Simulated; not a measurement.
# Pb4Cr2O10, a composed functional: a self-consistent calculation at fixed positions

Program: an electronic-structure code (development build), plane waves with its own PAW datasets. The cell is strained, with displaced atoms. It was generated, and needn't be a real material.

## Input

Lengths are in Å, energies in eV and positions fractional. Keys for the starting density, mixing and convergence are left out.

```yaml
crystal:
  lattice:
    - [0.007194, 5.762502, -0.010684]
    - [7.011512, -2.872382, -0.052195]
    - [3.09839, 0.016007, -6.534475]
  atoms:
    - { symbol: Pb, position: [0.022339, 0.04087, 0.720541] }
    - { symbol: Pb, position: [0.969705, 0.958392, 0.268647] }
    - { symbol: Pb, position: [0.356085, 0.705939, 0.116328] }
    - { symbol: Pb, position: [0.647399, 0.285528, 0.891362] }
    - { symbol: Cr, position: [0.338836, 0.665078, 0.65879] }
    - { symbol: Cr, position: [0.667839, 0.331808, 0.354213] }
    - { symbol: O, position: [0.407376, 0.818985, 0.410542] }
    - { symbol: O, position: [0.59105, 0.17923, 0.590677] }
    - { symbol: O, position: [0.190247, 0.410061, 0.712405] }
    - { symbol: O, position: [0.806308, 0.594409, 0.291696] }
    - { symbol: O, position: [0.583319, 0.702066, 0.775586] }
    - { symbol: O, position: [0.881885, 0.298127, 0.224135] }
    - { symbol: O, position: [0.415076, 0.298105, 0.226005] }
    - { symbol: O, position: [0.126481, 0.709582, 0.769355] }
    - { symbol: O, position: [0.24872, 0.994661, 0.99682] }
    - { symbol: O, position: [0.742684, 0.003791, 0.998294] }
kpoints:
  mp_grid: { grid: [4, 3, 3], shift: [0.5, 0.5, 0.0] }
magnetization:
  spin_polarized: false
scf:
  occupations: { method: fermi_dirac, width: 0.0178 }
  lower_state_search: "off"
hamiltonian:
  pseudopotentials: { kind: paw }
  xc: { exchange: pbe, correlation: lyp }
basis:
  ecutwfc: 420
```

## Result

- Free energy: -60004.0460 eV per cell, -3750.2529 eV per atom (its zero depends on the PAW datasets)
- Energy extrapolated to zero smearing: -60004.0460 eV per cell
- Valence electrons: 144
- k-points at the start of the run: 18
- Spin: not polarised

Electrons near each atom are the smooth valence density's integral over a sphere (radii in Å: Pb 1.40, Cr 1.40, O 0.95). The spheres may overlap, only waves up to 11 Å⁻¹ are summed, and the values aren't ionic charges.

| Atom | Electrons |
|---|---|
| Pb 1 | 11.80 |
| Pb 2 | 11.82 |
| Pb 3 | 11.82 |
| Pb 4 | 11.85 |
| Cr 5 | 16.77 |
| Cr 6 | 16.50 |
| O 7 | 5.69 |
| O 8 | 5.78 |
| O 9 | 5.67 |
| O 10 | 5.64 |
| O 11 | 5.69 |
| O 12 | 5.62 |
| O 13 | 5.60 |
| O 14 | 5.66 |
| O 15 | 5.62 |
| O 16 | 5.65 |

Long-wave Fourier components of the smooth valence density, as its integral over the cell times exp(-iG·r), in electrons:

| h k l | d, Å | Re | Im |
|---|---|---|---|
| 0 0 1 | 6.509 | 2.54 | 0.27 |
| 0 1 0 | 6.314 | 4.66 | 0.08 |
| 0 1 1 | 6.033 | 1.02 | 0.50 |
| 1 0 0 | 5.244 | -10.9 | 0.64 |
| 1 -1 0 | 5.241 | -12.2 | 1.45 |
| 1 0 1 | 4.510 | 17.3 | -0.72 |
| 1 -1 -1 | 4.490 | 16.5 | 1.10 |
| 0 1 -1 | 3.782 | 15.2 | -0.04 |
| 1 -1 1 | 3.768 | -14.8 | 0.18 |
| 1 0 -1 | 3.759 | -15.6 | 0.06 |
| 0 1 2 | 3.602 | 27.0 | -2.75 |
| 1 1 1 | 3.579 | -7.65 | 1.07 |
| 1 -2 -1 | 3.567 | -11.8 | -0.68 |
| 0 2 1 | 3.502 | 27.0 | -0.10 |

This state isn't known to be the ground state.
